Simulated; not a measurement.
# BiC, r2SCAN: a self-consistent calculation at fixed positions

Program: an electronic-structure code (development build), plane waves with its own PAW datasets. The cell is a known structure type with other elements put in, at an estimated volume. It was generated, and needn't be a real material.

## Input

Lengths are in Å, energies in eV and positions fractional. Keys for the starting density, mixing and convergence are left out.

```yaml
crystal:
  lattice:
    - [0.0, 2.599267, 2.599267]
    - [2.599267, 0.0, 2.599267]
    - [2.599267, 2.599267, 0.0]
  atoms:
    - { symbol: Bi, position: [0.0, 0.0, 0.0] }
    - { symbol: C, position: [0.5, 0.5, 0.5] }
kpoints:
  mp_grid: { grid: [6, 6, 6], shift: [0.0, 0.0, 0.0] }
magnetization:
  spin_polarized: false
scf:
  occupations: { method: fermi_dirac }
  lower_state_search: "off"
hamiltonian:
  pseudopotentials: { kind: paw }
  xc: r2scan
basis:
  ecutwfc: 500
```

## Result

- Free energy: -12659.1878 eV per cell, -6329.5939 eV per atom (its zero depends on the PAW datasets)
- Energy extrapolated to zero smearing: -12659.1669 eV per cell
- Valence electrons: 19
- k-points at the start of the run: 16
- Spin: not polarised

Electrons near each atom are the smooth valence density's integral over a sphere (radii in Å: Bi 1.40, C 1.06). The spheres may overlap, only waves up to 11 Å⁻¹ are summed, and the values aren't ionic charges.

| Atom | Electrons |
|---|---|
| Bi 1 | 12.73 |
| C 2 | 3.44 |

Long-wave Fourier components of the smooth valence density, as its integral over the cell times exp(-iG·r), in electrons:

| h k l | d, Å | Re | Im |
|---|---|---|---|
| 0 0 1 | 3.001 | 5.51 | 0.00 |
| 0 1 0 | 3.001 | 5.51 | 0.00 |
| 1 0 0 | 3.001 | 5.51 | 0.00 |
| 1 1 1 | 3.001 | 5.51 | 0.00 |
| 0 1 1 | 2.599 | 8.60 | 0.00 |
| 1 0 1 | 2.599 | 8.60 | 0.00 |
| 1 1 0 | 2.599 | 8.60 | 0.00 |
| 0 1 -1 | 1.838 | 4.55 | 0.00 |
| 1 0 -1 | 1.838 | 4.55 | 0.00 |
| 1 1 2 | 1.838 | 4.55 | 0.00 |
| 1 -1 0 | 1.838 | 4.55 | 0.00 |
| 1 2 1 | 1.838 | 4.55 | 0.00 |
| 2 1 1 | 1.838 | 4.55 | 0.00 |
| 0 1 2 | 1.567 | 2.09 | 0.00 |

This state isn't known to be the ground state.
